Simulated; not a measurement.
# Sc2Fe2O6, a composed functional: a self-consistent calculation at fixed positions

Program: an electronic-structure code (development build), plane waves with its own PAW datasets. The cell is disordered. It was generated, and needn't be a real material.

## Input

Lengths are in Å, energies in eV and positions fractional. Keys for the starting density, mixing and convergence are left out.

```yaml
crystal:
  lattice:
    - [5.207435, -0.15627, 0.623934]
    - [-0.00525, 4.859492, -0.035187]
    - [0.706171, -0.025008, 4.664813]
  atoms:
    - { symbol: Sc, position: [0.664326, 0.088018, 0.097033] }
    - { symbol: Sc, position: [0.907229, 0.591543, 0.729663] }
    - { symbol: Fe, position: [0.457926, 0.584264, 0.360866] }
    - { symbol: Fe, position: [0.215374, 0.065177, 0.776094] }
    - { symbol: O, position: [0.015286, 0.181295, 0.444872] }
    - { symbol: O, position: [0.466921, 0.419784, 0.776661] }
    - { symbol: O, position: [0.404592, 0.738568, 0.934723] }
    - { symbol: O, position: [0.604056, 0.915936, 0.583188] }
    - { symbol: O, position: [0.105554, 0.560109, 0.213069] }
    - { symbol: O, position: [0.221174, 0.901552, 0.261658] }
kpoints:
  mp_grid: { grid: [4, 4, 4], shift: [0.5, 0.0, 0.5] }
magnetization:
  spin_polarized: false
scf:
  occupations: { method: fermi_dirac, width: 0.0105 }
  lower_state_search: "off"
hamiltonian:
  pseudopotentials: { kind: paw }
  xc:
    exchange: { pbe: { weight: 1.0, kappa: 1.204, mu: 0.1523 } }
    correlation: pbe
basis:
  ecutwfc: 420
```

## Result

- Free energy: -16511.1138 eV per cell, -1651.1114 eV per atom (its zero depends on the PAW datasets)
- Energy extrapolated to zero smearing: -16511.1124 eV per cell
- Valence electrons: 90
- k-points at the start of the run: 32
- Spin: not polarised

Electrons near each atom are the smooth valence density's integral over a sphere (radii in Å: Sc 1.40, Fe 1.40, O 0.95). The spheres may overlap, only waves up to 11 Å⁻¹ are summed, and the values aren't ionic charges.

| Atom | Electrons |
|---|---|
| Sc 1 | 9.44 |
| Sc 2 | 9.39 |
| Fe 3 | 15.60 |
| Fe 4 | 15.50 |
| O 5 | 5.40 |
| O 6 | 5.50 |
| O 7 | 5.50 |
| O 8 | 5.51 |
| O 9 | 5.41 |
| O 10 | 5.46 |

Long-wave Fourier components of the smooth valence density, as the integral over the cell of the density times exp(-iG·r), in electrons:

| h k l | d, Å | Re | Im |
|---|---|---|---|
| 1 0 0 | 5.055 | -11.0 | -14.9 |
| 0 1 0 | 4.857 | 2.06 | 7.12 |
| 0 0 1 | 4.548 | -3.90 | 4.18 |
| 1 0 1 | 3.942 | 1.65 | 5.76 |
| 1 -1 0 | 3.555 | 3.10 | 3.88 |
| 1 1 0 | 3.452 | 6.88 | -11.9 |
| 0 1 -1 | 3.327 | 0.60 | -9.83 |
| 0 1 1 | 3.312 | 12.1 | 5.56 |
| 1 -1 1 | 3.102 | 8.29 | 1.83 |
| 1 1 1 | 3.022 | 8.02 | -8.88 |
| 1 0 -1 | 3.007 | -2.07 | -5.63 |
| 1 -1 -1 | 2.573 | -26.6 | -14.1 |
| 1 1 -1 | 2.540 | -10.5 | 20.2 |
| 2 0 0 | 2.528 | 6.28 | -3.49 |

This state isn't known to be the ground state. Spin polarisation was switched off, and a magnetic state may lie much lower.
